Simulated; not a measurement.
# YP, r2SCAN: a self-consistent calculation at fixed positions

Program: an electronic-structure code (development build), plane waves with its own PAW datasets. The cell is a known structure type with other elements put in, at an estimated volume. It was generated, and needn't be a real material.

## Input

Lengths are in Å, energies in eV and positions fractional. Keys for the starting density, mixing and convergence are left out.

```yaml
crystal:
  lattice:
    - [0.0, 2.82051, 2.82051]
    - [2.82051, 0.0, 2.82051]
    - [2.82051, 2.82051, 0.0]
  atoms:
    - { symbol: "Y", position: [0.0, 0.0, 0.0] }
    - { symbol: P, position: [0.5, 0.5, 0.5] }
kpoints:
  mp_grid: { grid: [6, 6, 6], shift: [0.0, 0.0, 0.0] }
magnetization:
  spin_polarized: false
scf:
  occupations: { method: fermi_dirac }
  lower_state_search: "off"
hamiltonian:
  pseudopotentials: { kind: paw }
  xc: r2scan
basis:
  ecutwfc: 500
```

## Result

- Free energy: -4622.6484 eV per cell, -2311.3242 eV per atom (its zero depends on the PAW datasets)
- Energy extrapolated to zero smearing: -4622.6456 eV per cell
- Valence electrons: 16
- k-points at the start of the run: 16
- Spin: not polarised

Electrons near each atom are the smooth valence density's integral over a sphere (radii in Å: Y 1.40, P 1.39). The spheres may overlap, only waves up to 11 Å⁻¹ are summed, and the values aren't ionic charges.

| Atom | Electrons |
|---|---|
| Y 1 | 8.86 |
| P 2 | 4.70 |

Long-wave Fourier components of the smooth valence density, as the integral over the cell of the density times exp(-iG·r), in electrons:

| h k l | d, Å | Re | Im |
|---|---|---|---|
| 0 0 1 | 3.257 | 3.50 | 0.00 |
| 0 1 0 | 3.257 | 3.50 | 0.00 |
| 1 0 0 | 3.257 | 3.50 | 0.00 |
| 1 1 1 | 3.257 | 3.50 | 0.00 |
| 0 1 1 | 2.821 | 6.46 | 0.00 |
| 1 0 1 | 2.821 | 6.46 | 0.00 |
| 1 1 0 | 2.821 | 6.46 | 0.00 |
| 0 1 -1 | 1.994 | 3.08 | 0.00 |
| 1 0 -1 | 1.994 | 3.08 | 0.00 |
| 1 1 2 | 1.994 | 3.08 | 0.00 |
| 1 2 1 | 1.994 | 3.08 | 0.00 |
| 1 -1 0 | 1.994 | 3.08 | 0.00 |
| 2 1 1 | 1.994 | 3.08 | 0.00 |
| 0 1 2 | 1.701 | 2.06 | 0.00 |

This state isn't known to be the ground state.
